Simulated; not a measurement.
# Fe4N, PBE with spin-orbit coupling: a self-consistent calculation at fixed positions

Program: an electronic-structure code (development build), plane waves with its own PAW datasets. The cell is strained, with displaced atoms. It was generated, and needn't be a real material.

## Input

Lengths are in Å, energies in eV and positions fractional. Keys for the starting density, mixing and convergence are left out.

```yaml
crystal:
  lattice:
    - [3.59416, -0.040988, 0.061482]
    - [-0.040988, 3.649045, -0.049148]
    - [0.061482, -0.049148, 3.785277]
  atoms:
    - { symbol: Fe, position: [0.26242, 0.261143, 0.268924], spin: 4, spin_axis: [0.66238, -0.08112, -0.74476] }
    - { symbol: Fe, position: [0.262501, 0.738491, 0.728551], spin: 4, spin_axis: [0.66238, -0.08112, -0.74476] }
    - { symbol: Fe, position: [0.741414, 0.744674, 0.264832], spin: 4, spin_axis: [0.66238, -0.08112, -0.74476] }
    - { symbol: Fe, position: [0.725511, 0.256397, 0.751218], spin: 4, spin_axis: [0.66238, -0.08112, -0.74476] }
    - { symbol: "N", position: [0.009107, 0.014116, 0.990871] }
kpoints:
  mp_grid: { grid: [5, 5, 5], shift: [0.5, 0.5, 0.5] }
magnetization:
  noncollinear: true
  spin_orbit: true
scf:
  occupations: { method: fermi_dirac }
hamiltonian:
  pseudopotentials: { kind: paw_fr }
  xc: pbe
basis:
  ecutwfc: 420
```

## Result

- Free energy: -18304.8696 eV per cell, -3660.9739 eV per atom (its zero depends on the PAW datasets)
- Energy extrapolated to zero smearing: -18304.7744 eV per cell
- Valence electrons: 69
- k-points at the start of the run: 125
- Spin: spinor wavefunctions
- Total spin moment of the cell: about (6.7, -0.5, 0.9) μB

Electrons near each atom are the smooth valence density's integral over a sphere (radii in Å: Fe 1.40, N 1.02). The spheres may overlap, only waves up to 11 Å⁻¹ are summed, and the values aren't ionic charges. The spin moments are the program's own, under a smooth weight round each atom that overlaps its neighbours', so an atom can show some of a neighbour's spin and they needn't add up to the total.

| Atom | Electrons | Spin moment (x, y, z), μB |
|---|---|---|
| Fe 1 | 16.79 | 1.58, -0.10, 0.20 |
| Fe 2 | 16.77 | 1.58, -0.11, 0.19 |
| Fe 3 | 16.61 | 1.76, -0.14, 0.25 |
| Fe 4 | 16.72 | 1.70, -0.12, 0.22 |
| N 5 | 5.77 | 0.69, -0.05, 0.09 |

Long-wave Fourier components of the smooth valence density, as its integral over the cell times exp(-iG·r), in electrons:

| h k l | d, Å | Re | Im |
|---|---|---|---|
| 0 0 1 | 3.783 | -0.54 | 0.25 |
| 0 1 0 | 3.647 | 1.01 | -0.33 |
| 1 0 0 | 3.592 | -0.86 | -0.31 |
| 0 1 -1 | 2.660 | 3.02 | -1.60 |
| 1 0 1 | 2.649 | 3.26 | 0.71 |
| 0 1 1 | 2.592 | 3.27 | -1.40 |
| 1 -1 0 | 2.588 | 3.22 | -0.22 |
| 1 0 -1 | 2.563 | 3.07 | 2.42 |
| 1 1 0 | 2.532 | 2.91 | 1.29 |
| 1 -1 1 | 2.179 | 2.16 | -35.8 |
| 1 1 1 | 2.109 | 2.63 | 34.5 |
| 1 1 -1 | 2.099 | 3.40 | -35.2 |
| 1 -1 -1 | 2.095 | 1.06 | 34.3 |
| 0 0 2 | 1.891 | -29.1 | 1.56 |

This state isn't known to be the ground state.
